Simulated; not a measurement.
# Co2LuGe2, PBE0: a self-consistent calculation at fixed positions

Program: an electronic-structure code (development build), plane waves with its own PAW datasets. The cell is a known structure type with other elements put in, then strained and with its atoms displaced. It was generated, and needn't be a real material.

## Input

Lengths are in Å, energies in eV and positions fractional. Keys for the starting density, mixing and convergence are left out.

```yaml
crystal:
  lattice:
    - [4.067929, 0.057443, -0.033272]
    - [-1.984217, 3.57746, 0.122844]
    - [-0.052907, 0.195012, 6.617794]
  atoms:
    - { symbol: Co, position: [0.352823, 0.667669, 0.641626] }
    - { symbol: Co, position: [0.671082, 0.328735, 0.360921] }
    - { symbol: Lu, position: [0.018284, 0.989895, 0.004352] }
    - { symbol: Ge, position: [0.297269, 0.642718, 0.256624] }
    - { symbol: Ge, position: [0.669314, 0.318861, 0.756471] }
kpoints:
  mp_grid: { grid: [3, 3, 2], shift: [0, 0, 0] }
magnetization:
  spin_polarized: false
scf:
  occupations: { method: cold, width: 0.2264 }
hamiltonian:
  pseudopotentials: { kind: paw }
  xc: pbe0
basis:
  ecutwfc: 420
```

## Result

The hybrid ran on the mesh above. Its free energy and density were then corrected to a 5×5×3 mesh, by adding the change that a PBE run showed between the two meshes.

- Free energy: -33568.5301 eV per cell, -6713.7060 eV per atom (its zero depends on the PAW datasets)
- Valence electrons: 87
- k-points at the start of the run: 10
- Spin: not polarised

Electrons near each atom are the smooth valence density's integral over a sphere (radii in Å: Co 1.39, Lu 1.40, Ge 1.40). The spheres may overlap, only waves up to 11 Å⁻¹ are summed, and the values aren't ionic charges.

| Atom | Electrons |
|---|---|
| Co 1 | 16.48 |
| Co 2 | 16.52 |
| Lu 3 | 22.77 |
| Ge 4 | 13.09 |
| Ge 5 | 13.06 |

Long-wave Fourier components of the smooth valence density, as its integral over the cell times exp(-iG·r), in electrons:

| h k l | d, Å | Re | Im |
|---|---|---|---|
| 0 0 1 | 6.608 | 2.45 | -0.46 |
| 0 1 0 | 3.600 | -5.63 | -0.32 |
| 1 0 0 | 3.585 | -4.34 | -1.93 |
| 1 -1 0 | 3.498 | -6.64 | -2.04 |
| 0 0 2 | 3.304 | -7.41 | 0.78 |
| 0 1 1 | 3.243 | 25.3 | 1.99 |
| 1 0 1 | 3.170 | 24.8 | -5.82 |
| 1 -1 -1 | 3.149 | 26.5 | -5.05 |
| 1 0 -1 | 3.133 | 27.5 | 1.67 |
| 0 1 -1 | 3.086 | 26.0 | -0.64 |
| 1 -1 1 | 3.037 | 22.9 | -3.48 |
| 0 1 2 | 2.510 | 46.0 | 0.36 |
| 1 -1 -2 | 2.456 | 7.53 | 0.00 |
| 1 0 2 | 2.447 | 5.38 | -0.94 |

This state isn't known to be the ground state.
